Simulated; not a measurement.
# Th2O2S2, r2SCAN: a self-consistent calculation at fixed positions

Program: an electronic-structure code (development build), plane waves with its own PAW datasets. The cell is strained, with displaced atoms. It was generated, and needn't be a real material.

## Input

Lengths are in Å, energies in eV and positions fractional. Keys for the starting density, mixing and convergence are left out.

```yaml
crystal:
  lattice:
    - [4.13072, -0.059229, 0.04989]
    - [-0.059229, 4.02177, -0.032144]
    - [0.084926, -0.054717, 6.733986]
  atoms:
    - { symbol: Th, position: [0.020539, 0.479219, 0.193794] }
    - { symbol: Th, position: [0.521227, 0.001687, 0.794119] }
    - { symbol: O, position: [0.957964, 0.995757, 0.014432] }
    - { symbol: O, position: [0.47358, 0.514605, 0.01363] }
    - { symbol: S, position: [0.981497, 0.466673, 0.641331] }
    - { symbol: S, position: [0.504468, 0.015513, 0.321005] }
kpoints:
  mp_grid: { grid: [4, 5, 3], shift: [0.0, 0.0, 0.0] }
magnetization:
  spin_polarized: false
scf:
  occupations: { method: gaussian, width: 0.0109 }
  lower_state_search: "off"
hamiltonian:
  pseudopotentials: { kind: paw }
  xc: r2scan
basis:
  ecutwfc: 500
```

## Result

- Free energy: -29451.8358 eV per cell, -4908.6393 eV per atom (its zero depends on the PAW datasets)
- Energy extrapolated to zero smearing: -29451.8358 eV per cell
- Valence electrons: 48
- k-points at the start of the run: 31
- Spin: not polarised

Electrons near each atom are the smooth valence density's integral over a sphere (radii in Å: Th 1.40, O 0.95, S 1.32). The spheres may overlap, only waves up to 11 Å⁻¹ are summed, and the values aren't ionic charges.

| Atom | Electrons |
|---|---|
| Th 1 | 8.57 |
| Th 2 | 8.40 |
| O 3 | 5.77 |
| O 4 | 5.77 |
| S 5 | 5.43 |
| S 6 | 5.45 |

Long-wave Fourier components of the smooth valence density, as its integral over the cell times exp(-iG·r), in electrons:

| h k l | d, Å | Re | Im |
|---|---|---|---|
| 0 0 1 | 6.732 | 11.6 | -1.54 |
| 1 0 0 | 4.128 | -0.11 | 1.11 |
| 0 1 0 | 4.020 | 0.12 | -1.48 |
| 1 0 1 | 3.558 | -1.85 | -3.70 |
| 1 0 -1 | 3.482 | 1.08 | 3.80 |
| 0 1 -1 | 3.475 | 0.52 | -2.78 |
| 0 1 1 | 3.428 | 0.01 | 4.55 |
| 0 0 2 | 3.366 | -0.65 | -2.89 |
| 1 -1 0 | 2.922 | -3.57 | 3.62 |
| 1 1 0 | 2.840 | -2.90 | 1.58 |
| 1 -1 1 | 2.709 | 8.95 | 1.88 |
| 1 -1 -1 | 2.653 | 8.29 | 2.94 |
| 1 0 2 | 2.640 | 0.83 | -6.83 |
| 1 1 1 | 2.622 | 8.88 | 1.54 |

This state isn't known to be the ground state.
